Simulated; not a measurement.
# F12In2Mn, a composed functional: a self-consistent calculation at fixed positions

Program: an electronic-structure code (development build), plane waves with its own PAW datasets. The cell is a slab in vacuum. It was generated, and needn't be a real material.

## Input

Lengths are in Å, energies in eV and positions fractional. Keys for the starting density, mixing and convergence are left out.

```yaml
crystal:
  lattice:
    - [5.234389, 0.0, 0.0]
    - [-0.889934, 8.914876, 0.0]
    - [0.0, 0.0, 20.57949387]
  atoms:
    - { symbol: F, position: [0.627856, 0.728312, 0.58696749] }
    - { symbol: F, position: [0.777073, 0.482788, 0.45900668] }
    - { symbol: F, position: [0.648879, 0.018285, 0.58237887] }
    - { symbol: F, position: [0.784091, 0.210083, 0.47694683] }
    - { symbol: In, position: [0.488558, 0.868856, 0.52247775] }
    - { symbol: In, position: [0.93544, 0.360979, 0.52731659] }
    - { symbol: F, position: [0.309273, 0.026497, 0.47916798] }
    - { symbol: F, position: [0.114386, 0.194877, 0.57540433] }
    - { symbol: Mn, position: [0.454026, 0.527423, 0.41303251] }
    - { symbol: F, position: [0.346655, 0.707868, 0.48002251] }
    - { symbol: F, position: [0.053716, 0.523634, 0.57058393] }
    - { symbol: F, position: [0.713272, 0.860343, 0.45608346] }
    - { symbol: F, position: [0.630641, 0.350409, 0.58153049] }
    - { symbol: F, position: [0.172831, 0.81861, 0.57191736] }
    - { symbol: F, position: [0.255526, 0.379434, 0.47179815] }
kpoints:
  mp_grid: { grid: [4, 2, 1], shift: [0.5, 0.0, 0.0] }
magnetization:
  spin_polarized: false
scf:
  occupations: { method: fermi_dirac, width: 0.0278 }
  lower_state_search: "off"
hamiltonian:
  pseudopotentials: { kind: paw }
  xc: { exchange: b88, correlation: lda }
efield:
  axis: 3
  dipole_correction: true
basis:
  ecutwfc: 420
```

## Result

- Free energy: -25087.9097 eV per cell, -1672.5273 eV per atom (its zero depends on the PAW datasets)
- Energy extrapolated to zero smearing: -25087.8414 eV per cell
- Valence electrons: 125
- k-points at the start of the run: 4
- Spin: not polarised

Electrons near each atom are the smooth valence density's integral over a sphere (radii in Å: F 0.96, In 1.40, Mn 1.40). The spheres may overlap, only waves up to 11 Å⁻¹ are summed, and the values aren't ionic charges.

| Atom | Electrons |
|---|---|
| F 1 | 6.53 |
| F 2 | 6.71 |
| F 3 | 6.57 |
| F 4 | 6.72 |
| In 5 | 12.88 |
| In 6 | 12.74 |
| F 7 | 6.59 |
| F 8 | 6.51 |
| Mn 9 | 13.84 |
| F 10 | 6.77 |
| F 11 | 6.72 |
| F 12 | 6.75 |
| F 13 | 6.59 |
| F 14 | 6.56 |
| F 15 | 6.68 |

Long-wave Fourier components of the smooth valence density, as its integral over the cell times exp(-iG·r), in electrons:

| h k l | d, Å | Re | Im |
|---|---|---|---|
| 0 0 1 | 20.579 | -116 | 8.60 |
| 0 0 2 | 10.290 | 90.8 | -14.4 |
| 0 1 0 | 8.915 | -13.5 | 1.88 |
| 0 1 1 | 8.180 | 12.5 | 6.18 |
| 0 1 -1 | 8.180 | 10.5 | -8.81 |
| 0 0 3 | 6.860 | -56.8 | 15.3 |
| 0 1 2 | 6.738 | -7.93 | -12.7 |
| 0 1 -2 | 6.738 | -4.45 | 12.4 |
| 0 1 3 | 5.437 | 1.36 | 15.7 |
| 0 1 -3 | 5.437 | -2.72 | -11.7 |
| 1 0 0 | 5.208 | -16.9 | 3.49 |
| 0 0 4 | 5.145 | 22.5 | -11.0 |
| 1 0 1 | 5.049 | 12.1 | 3.97 |
| 1 0 -1 | 5.049 | 17.4 | -9.73 |

This state isn't known to be the ground state.
